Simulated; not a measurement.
# La4Fe4, r2SCAN: a self-consistent calculation at fixed positions

Program: an electronic-structure code (development build), plane waves with its own PAW datasets. The cell is a known structure type with other elements put in, then strained and with its atoms displaced. It was generated, and needn't be a real material.

## Input

Lengths are in Å, energies in eV and positions fractional. Keys for the starting density, mixing and convergence are left out.

```yaml
crystal:
  lattice:
    - [5.432832, 0.006404, 0.058724]
    - [0.006404, 5.685276, -0.0112]
    - [0.083058, -0.015841, 7.736408]
  atoms:
    - { symbol: La, position: [0.980239, 0.083296, 0.284609] }
    - { symbol: La, position: [0.076685, 0.964396, 0.754406] }
    - { symbol: La, position: [0.542189, 0.483672, 0.727364] }
    - { symbol: La, position: [0.467858, 0.49306, 0.241733] }
    - { symbol: Fe, position: [0.512738, 0.010101, 0.923493] }
    - { symbol: Fe, position: [0.552252, 0.992719, 0.496108] }
    - { symbol: Fe, position: [0.039721, 0.471814, 0.052285] }
    - { symbol: Fe, position: [7.2e-05, 0.460577, 0.530163] }
kpoints:
  mp_grid: { grid: [4, 3, 3], shift: [0.0, 0.0, 0.5] }
magnetization:
  spin_polarized: false
scf:
  occupations: { method: fermi_dirac }
  lower_state_search: "off"
hamiltonian:
  pseudopotentials: { kind: paw }
  xc: r2scan
basis:
  ecutwfc: 500
```

## Result

- Free energy: -42991.8331 eV per cell, -5373.9791 eV per atom (its zero depends on the PAW datasets)
- Energy extrapolated to zero smearing: -42991.5786 eV per cell
- Valence electrons: 108
- k-points at the start of the run: 19
- Spin: not polarised

Electrons near each atom are the smooth valence density's integral over a sphere (radii in Å: La 1.40, Fe 1.40). The spheres may overlap, only waves up to 11 Å⁻¹ are summed, and the values aren't ionic charges.

| Atom | Electrons |
|---|---|
| La 1 | 8.23 |
| La 2 | 8.19 |
| La 3 | 8.16 |
| La 4 | 8.17 |
| Fe 5 | 15.22 |
| Fe 6 | 15.20 |
| Fe 7 | 15.24 |
| Fe 8 | 15.27 |

Long-wave Fourier components of the smooth valence density, as its integral over the cell times exp(-iG·r), in electrons:

| h k l | d, Å | Re | Im |
|---|---|---|---|
| 0 0 1 | 7.735 | -4.85 | 4.75 |
| 0 1 0 | 5.685 | -0.57 | -9.85 |
| 1 0 0 | 5.432 | -0.10 | 0.03 |
| 0 1 -1 | 4.590 | 2.36 | -8.42 |
| 0 1 1 | 4.572 | -5.88 | 9.36 |
| 1 0 1 | 4.491 | -1.41 | -15.5 |
| 1 0 -1 | 4.401 | -0.05 | 0.87 |
| 1 1 0 | 3.932 | -29.0 | -0.06 |
| 1 -1 0 | 3.923 | -29.7 | 12.2 |
| 0 0 2 | 3.868 | 20.7 | -0.93 |
| 1 -1 1 | 3.525 | 10.5 | -7.44 |
| 1 1 1 | 3.523 | 1.35 | -0.74 |
| 1 1 -1 | 3.487 | -1.74 | 5.75 |
| 1 -1 -1 | 3.473 | -9.30 | 1.54 |

This state isn't known to be the ground state.
